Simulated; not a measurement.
# Mg8Pd8Eu7, PBE: a self-consistent calculation at fixed positions

Program: an electronic-structure code (development build), plane waves with its own PAW datasets. The cell is a crystal's, with a point defect. It was generated, and needn't be a real material.

## Input

Lengths are in Å, energies in eV and positions fractional. Keys for the starting density, mixing and convergence are left out.

```yaml
crystal:
  lattice:
    - [7.764629, 4.618646, -0.003433]
    - [-7.657584, 4.435359, -0.029827]
    - [0.015165, -0.032721, 8.852228]
  atoms:
    - { symbol: Mg, position: [0.203297, 0.065102, 0.048787] }
    - { symbol: Mg, position: [0.683124, 0.557913, 0.060455] }
    - { symbol: Mg, position: [0.558356, 0.181407, 0.564484] }
    - { symbol: Mg, position: [0.062796, 0.687461, 0.551029] }
    - { symbol: Mg, position: [0.950671, 0.305916, 0.451335] }
    - { symbol: Mg, position: [0.443601, 0.79754, 0.445399] }
    - { symbol: Mg, position: [0.316199, 0.444296, 0.932543] }
    - { symbol: Mg, position: [0.81745, 0.936725, 0.940034] }
    - { symbol: Pd, position: [0.759333, 0.48417, 0.373241] }
    - { symbol: Pd, position: [0.258528, 0.984345, 0.379961] }
    - { symbol: Pd, position: [0.496354, 0.268553, 0.884437] }
    - { symbol: Pd, position: [0.989757, 0.771431, 0.880519] }
    - { symbol: Pd, position: [0.014826, 0.248792, 0.107455] }
    - { symbol: Pd, position: [0.524142, 0.739122, 0.124352] }
    - { symbol: Pd, position: [0.718324, 0.010851, 0.606528] }
    - { symbol: Pd, position: [0.232046, 0.502081, 0.623119] }
    - { symbol: Eu, position: [0.140047, 0.10897, 0.690051] }
    - { symbol: Eu, position: [0.644132, 0.609222, 0.676069] }
    - { symbol: Eu, position: [0.108121, 0.643196, 0.162553] }
    - { symbol: Eu, position: [0.887946, 0.365383, 0.828537] }
    - { symbol: Eu, position: [0.39002, 0.865247, 0.827004] }
    - { symbol: Eu, position: [0.377942, 0.398988, 0.334311] }
    - { symbol: Eu, position: [0.870367, 0.894253, 0.33234] }
kpoints:
  mp_grid: { grid: [3, 3, 2], shift: [0.5, 0.0, 0.0] }
magnetization:
  spin_polarized: false
scf:
  occupations: { method: fermi_dirac }
  lower_state_search: "off"
hamiltonian:
  pseudopotentials: { kind: paw }
  xc: pbe
basis:
  ecutwfc: 420
```

## Result

- Free energy: -132502.7398 eV per cell, -5760.9887 eV per atom (its zero depends on the PAW datasets)
- Energy extrapolated to zero smearing: -132499.4793 eV per cell
- Valence electrons: 343
- k-points at the start of the run: 10
- Spin: not polarised

Electrons near each atom are the smooth valence density's integral over a sphere (radii in Å: Mg 1.40, Pd 1.40, Eu 1.40). The spheres may overlap, only waves up to 11 Å⁻¹ are summed, and the values aren't ionic charges.

| Atom | Electrons |
|---|---|
| Mg 1 | 8.92 |
| Mg 2 | 8.95 |
| Mg 3 | 8.94 |
| Mg 4 | 8.91 |
| Mg 5 | 8.90 |
| Mg 6 | 8.92 |
| Mg 7 | 8.93 |
| Mg 8 | 8.93 |
| Pd 9 | 17.14 |
| Pd 10 | 17.15 |
| Pd 11 | 17.20 |
| Pd 12 | 17.23 |
| Pd 13 | 17.14 |
| Pd 14 | 17.17 |
| Pd 15 | 17.24 |
| Pd 16 | 17.21 |
| Eu 17 | 14.67 |
| Eu 18 | 14.66 |
| Eu 19 | 14.67 |
| Eu 20 | 14.66 |
| Eu 21 | 14.65 |
| Eu 22 | 14.66 |
| Eu 23 | 14.65 |

Long-wave Fourier components of the smooth valence density, as its integral over the cell times exp(-iG·r), in electrons:

| h k l | d, Å | Re | Im |
|---|---|---|---|
| 0 0 1 | 8.852 | -5.20 | 16.3 |
| 1 0 0 | 7.888 | 9.27 | -8.30 |
| 0 1 0 | 7.726 | -10.9 | 11.6 |
| 1 -1 0 | 7.709 | 15.5 | -0.12 |
| 1 0 -1 | 5.903 | 12.0 | 3.05 |
| 1 0 1 | 5.876 | 3.28 | -12.7 |
| 0 1 -1 | 5.845 | -17.8 | -5.14 |
| 1 -1 1 | 5.824 | 16.8 | -14.9 |
| 1 -1 -1 | 5.803 | 13.9 | 9.93 |
| 0 1 1 | 5.798 | 7.20 | 12.4 |
| 1 1 0 | 4.526 | 0.20 | -13.0 |
| 2 -1 0 | 4.516 | -12.1 | 5.10 |
| 0 0 2 | 4.426 | 10.9 | 13.7 |
| 1 -2 0 | 4.425 | 2.65 | 5.52 |

This state isn't known to be the ground state.
